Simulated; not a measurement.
# O6Li2Bi2, PBEsol: a self-consistent calculation at fixed positions

Program: an electronic-structure code (development build), plane waves with its own PAW datasets. The cell is a known structure type with other elements put in, at an estimated volume. It was generated, and needn't be a real material.

## Input

Lengths are in Å, energies in eV and positions fractional. Keys for the starting density, mixing and convergence are left out.

```yaml
crystal:
  lattice:
    - [5.222852, 0.0, 0.0]
    - [-2.611426, 4.523125, 0.0]
    - [0.0, 0.0, 4.929198]
  atoms:
    - { symbol: O, position: [0.3425, 0.094, 0.9152] }
    - { symbol: O, position: [0.2485, 0.3425, 0.4152] }
    - { symbol: O, position: [0.906, 0.2485, 0.9152] }
    - { symbol: O, position: [0.6575, 0.906, 0.4152] }
    - { symbol: O, position: [0.7515, 0.6575, 0.9152] }
    - { symbol: O, position: [0.094, 0.7515, 0.4152] }
    - { symbol: Li, position: [0.0, 0.0, 0.661] }
    - { symbol: Li, position: [0.0, 0.0, 0.161] }
    - { symbol: Bi, position: [0.3333, 0.6667, 0.25] }
    - { symbol: Bi, position: [0.6666, 0.3333, 0.75] }
kpoints:
  mp_grid: { grid: [4, 4, 4], shift: [0.0, 0.0, 0.5] }
magnetization:
  spin_polarized: false
scf:
  occupations: { method: fermi_dirac }
  lower_state_search: "off"
hamiltonian:
  pseudopotentials: { kind: paw }
  xc: pbesol
basis:
  ecutwfc: 420
```

## Result

- Free energy: -28240.4560 eV per cell, -2824.0456 eV per atom (its zero depends on the PAW datasets)
- Energy extrapolated to zero smearing: -28240.4512 eV per cell
- Valence electrons: 72
- k-points at the start of the run: 32
- Spin: not polarised

Electrons near each atom are the smooth valence density's integral over a sphere (radii in Å: O 0.95, Li 1.40, Bi 1.40). The spheres may overlap, only waves up to 11 Å⁻¹ are summed, and the values aren't ionic charges.

| Atom | Electrons |
|---|---|
| O 1 | 5.87 |
| O 2 | 5.87 |
| O 3 | 5.87 |
| O 4 | 5.87 |
| O 5 | 5.87 |
| O 6 | 5.87 |
| Li 7 | 3.85 |
| Li 8 | 3.85 |
| Bi 9 | 14.76 |
| Bi 10 | 14.76 |

Long-wave Fourier components of the smooth valence density, as its integral over the cell times exp(-iG·r), in electrons:

| h k l | d, Å | Re | Im |
|---|---|---|---|
| 0 1 0 | 4.523 | -2.94 | 0.00 |
| 1 0 0 | 4.523 | -2.94 | 0.00 |
| 1 -1 0 | 4.523 | -2.94 | 0.00 |
| 0 1 1 | 3.333 | 18.3 | -5.94 |
| 0 1 -1 | 3.333 | -18.3 | -5.94 |
| 1 0 1 | 3.333 | -18.3 | 5.93 |
| 1 0 -1 | 3.333 | 18.3 | 5.94 |
| 1 -1 1 | 3.333 | 18.3 | -5.93 |
| 1 -1 -1 | 3.333 | -18.3 | -5.94 |
| 1 1 0 | 2.611 | 7.02 | 0.00 |
| 1 -2 0 | 2.611 | 7.02 | 0.00 |
| 2 -1 0 | 2.611 | 7.02 | 0.01 |
| 0 0 2 | 2.465 | -2.74 | 17.2 |
| 1 1 1 | 2.308 | 6.54 | -10.9 |

This state isn't known to be the ground state.
